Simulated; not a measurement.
# Cd2Pr2, PBE: a self-consistent calculation at fixed positions

Program: an electronic-structure code (development build), plane waves with its own PAW datasets. The cell matches entry 1524969 of the Crystallography Open Database, at 0.960 times its volume per atom.

## Input

Lengths are in Å, energies in eV and positions fractional. Keys for the starting density, mixing and convergence are left out.

```yaml
crystal:
  lattice:
    - [3.71914906, 0.0, 3.84739558]
    - [0.0, 3.71914906, 0.0]
    - [3.71914906, 0.0, -3.84739558]
  atoms:
    - { symbol: Cd, position: [0.0, 0.0, 0.0] }
    - { symbol: Cd, position: [0.5, 0.0, 0.5] }
    - { symbol: Pr, position: [0.0, 0.5, 0.5], spin: 2.0 }
    - { symbol: Pr, position: [0.5, 0.5, 0.0], spin: 2.0 }
kpoints:
  mp_grid: { grid: [4, 5, 4], shift: [0.5, 0.5, 0.5] }
magnetization:
  spin_polarized: true
scf:
  occupations: { method: fermi_dirac, width: 0.0561 }
hamiltonian:
  pseudopotentials: { kind: paw }
  xc: pbe
basis:
  ecutwfc: 420
```

## Result

- Free energy: -30378.9262 eV per cell, -7594.7315 eV per atom (its zero depends on the PAW datasets)
- Energy extrapolated to zero smearing: -30378.8401 eV per cell
- Valence electrons: 66
- k-points at the start of the run: 40 (the crystal's symmetry wasn't imposed)
- Spin: collinear
- Total spin moment of the cell: about 5.5 μB

Electrons near each atom are the smooth valence density's integral over a sphere (radii in Å: Cd 1.40, Pr 1.40). The spheres may overlap, only waves up to 11 Å⁻¹ are summed, and the values aren't ionic charges. The spin moments are the program's own, from other spheres that don't overlap.

| Atom | Electrons | Spin moment, μB |
|---|---|---|
| Cd 1 | 18.86 | 0.06 |
| Cd 2 | 18.86 | 0.06 |
| Pr 3 | 10.49 | 2.38 |
| Pr 4 | 10.49 | 2.38 |

Long-wave Fourier components of the smooth valence density, as the integral over the cell of the density times exp(-iG·r), in electrons:

| h k l | d, Å | Re | Im |
|---|---|---|---|
| 1 0 -1 | 3.847 | 16.0 | 0.00 |
| 0 1 0 | 3.719 | 16.0 | 0.00 |
| 1 0 1 | 3.719 | 16.0 | 0.00 |
| 0 0 2 | 2.674 | 34.1 | 0.00 |
| 1 1 -1 | 2.674 | 34.1 | 0.00 |
| 1 -1 -1 | 2.674 | 34.1 | 0.00 |
| 2 0 0 | 2.674 | 34.1 | 0.00 |
| 1 1 1 | 2.630 | 33.5 | 0.00 |
| 1 -1 1 | 2.630 | 33.5 | 0.00 |
| 0 1 2 | 2.171 | 13.9 | 0.00 |
| 0 1 -2 | 2.171 | 13.9 | 0.00 |
| 2 1 0 | 2.171 | 13.8 | 0.00 |
| 2 -1 0 | 2.171 | 13.8 | 0.00 |
| 2 0 -2 | 1.924 | 21.9 | 0.00 |

This state isn't known to be the ground state. An open f shell has many self-consistent states, and a run often ends in a higher one.
